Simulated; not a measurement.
# Fe6Pd2, LDA: a self-consistent calculation at fixed positions

Program: an electronic-structure code (development build), plane waves with its own PAW datasets. The cell is a slab in vacuum. It was generated, and needn't be a real material.

## Input

Lengths are in Å, energies in eV and positions fractional. Keys for the starting density, mixing and convergence are left out.

```yaml
crystal:
  lattice:
    - [3.889136, 0.0, 0.0]
    - [-0.057532, -3.694323, 0.0]
    - [0.0, 0.0, 20.838088]
  atoms:
    - { symbol: Fe, position: [0.549546, 0.979841, 0.048863] }
    - { symbol: Fe, position: [0.496155, 0.024845, 0.216533] }
    - { symbol: Fe, position: [0.984231, 0.45441, 0.050275] }
    - { symbol: Fe, position: [0.045108, 0.491012, 0.222258] }
    - { symbol: Fe, position: [0.421888, 0.474555, 0.123343] }
    - { symbol: Fe, position: [0.435089, 0.515267, 0.310815] }
    - { symbol: Pd, position: [0.007032, 0.018288, 0.126397] }
    - { symbol: Pd, position: [0.030055, 0.020758, 0.310773] }
kpoints:
  mp_grid: { grid: [5, 5, 1], shift: [0.0, 0.0, 0.0] }
magnetization:
  spin_polarized: false
scf:
  occupations: { method: fermi_dirac, width: 0.0192 }
  lower_state_search: "off"
hamiltonian:
  pseudopotentials: { kind: paw }
  xc: lda
basis:
  ecutwfc: 420
```

## Result

- Free energy: -40198.0713 eV per cell, -5024.7589 eV per atom (its zero depends on the PAW datasets)
- Energy extrapolated to zero smearing: -40198.0527 eV per cell
- Valence electrons: 132
- k-points at the start of the run: 13
- Spin: not polarised

Electrons near each atom are the smooth valence density's integral over a sphere (radii in Å: Fe 1.40, Pd 1.40). The spheres may overlap, only waves up to 11 Å⁻¹ are summed, and the values aren't ionic charges.

| Atom | Electrons |
|---|---|
| Fe 1 | 15.63 |
| Fe 2 | 15.57 |
| Fe 3 | 15.79 |
| Fe 4 | 15.68 |
| Fe 5 | 16.00 |
| Fe 6 | 15.50 |
| Pd 7 | 17.67 |
| Pd 8 | 17.27 |

Long-wave Fourier components of the smooth valence density, as the integral over the cell of the density times exp(-iG·r), in electrons:

| h k l | d, Å | Re | Im |
|---|---|---|---|
| 0 0 1 | 20.838 | 47.5 | -95.9 |
| 0 0 2 | 10.419 | -27.2 | -39.8 |
| 0 0 3 | 6.946 | 7.82 | -8.25 |
| 0 0 4 | 5.210 | 1.04 | -36.7 |
| 0 0 5 | 4.168 | -23.5 | -13.3 |
| 1 0 0 | 3.889 | 3.99 | -13.2 |
| 1 0 1 | 3.823 | -13.3 | -0.72 |
| 1 0 -1 | 3.823 | 14.8 | 5.46 |
| 0 1 0 | 3.694 | 1.69 | -8.79 |
| 1 0 2 | 3.643 | -0.77 | 12.6 |
| 1 0 -2 | 3.643 | -1.35 | 13.6 |
| 0 1 1 | 3.638 | -5.33 | -5.78 |
| 0 1 -1 | 3.638 | 7.15 | -3.66 |
| 0 1 2 | 3.482 | -5.23 | 0.18 |

This state isn't known to be the ground state. Spin polarisation was switched off, and a magnetic state may lie much lower.
